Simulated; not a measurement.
# Ge4Pd4, PBE: a self-consistent calculation at fixed positions

Program: an electronic-structure code (development build), plane waves with its own PAW datasets. The cell is a known structure type with other elements put in, then strained and with its atoms displaced. It was generated, and needn't be a real material.

## Input

Lengths are in Å, energies in eV and positions fractional. Keys for the starting density, mixing and convergence are left out.

```yaml
crystal:
  lattice:
    - [6.503552, 0.023502, -0.038137]
    - [0.012224, 3.401372, 0.016611]
    - [-0.389734, 0.030246, 6.431728]
  atoms:
    - { symbol: Ge, position: [0.322549, 0.263693, 0.917343] }
    - { symbol: Ge, position: [0.687415, 0.761805, 0.081416] }
    - { symbol: Pd, position: [0.481007, 0.258054, 0.315752] }
    - { symbol: Pd, position: [0.525062, 0.7617, 0.700462] }
    - { symbol: Pd, position: [0.999051, 0.264914, 0.182193] }
    - { symbol: Pd, position: [0.988677, 0.755809, 0.806338] }
    - { symbol: Ge, position: [0.824563, 0.24495, 0.536502] }
    - { symbol: Ge, position: [0.175045, 0.750973, 0.454607] }
kpoints:
  mp_grid: { grid: [3, 5, 3], shift: [0.5, 0.5, 0.0] }
magnetization:
  spin_polarized: false
scf:
  occupations: { method: fermi_dirac, width: 0.0109 }
  lower_state_search: "off"
hamiltonian:
  pseudopotentials: { kind: paw }
  xc: pbe
basis:
  ecutwfc: 420
```

## Result

- Free energy: -45074.1653 eV per cell, -5634.2707 eV per atom (its zero depends on the PAW datasets)
- Energy extrapolated to zero smearing: -45074.1642 eV per cell
- Valence electrons: 128
- k-points at the start of the run: 23
- Spin: not polarised

Electrons near each atom are the smooth valence density's integral over a sphere (radii in Å: Ge 1.40, Pd 1.40). The spheres may overlap, only waves up to 11 Å⁻¹ are summed, and the values aren't ionic charges.

| Atom | Electrons |
|---|---|
| Ge 1 | 12.76 |
| Ge 2 | 12.79 |
| Pd 3 | 17.27 |
| Pd 4 | 17.33 |
| Pd 5 | 17.33 |
| Pd 6 | 17.33 |
| Ge 7 | 12.86 |
| Ge 8 | 12.80 |

Long-wave Fourier components of the smooth valence density, as its integral over the cell times exp(-iG·r), in electrons:

| h k l | d, Å | Re | Im |
|---|---|---|---|
| 1 0 0 | 6.489 | 1.30 | 2.21 |
| 0 0 1 | 6.429 | -1.58 | 0.44 |
| 1 0 -1 | 4.727 | 2.73 | 1.28 |
| 1 0 1 | 4.423 | 3.43 | -0.19 |
| 0 1 0 | 3.401 | -0.17 | 0.05 |
| 2 0 0 | 3.245 | 23.2 | 1.80 |
| 0 0 2 | 3.215 | -8.16 | 1.67 |
| 1 1 0 | 3.022 | -4.93 | 2.51 |
| 0 1 1 | 3.019 | -29.8 | 2.60 |
| 1 -1 0 | 3.003 | 3.56 | 1.19 |
| 0 1 -1 | 2.994 | 28.0 | -1.50 |
| 2 0 -1 | 2.977 | 7.31 | 0.12 |
| 1 0 -2 | 2.960 | -20.6 | 2.57 |
| 2 0 1 | 2.822 | -5.64 | 2.20 |

This state isn't known to be the ground state.
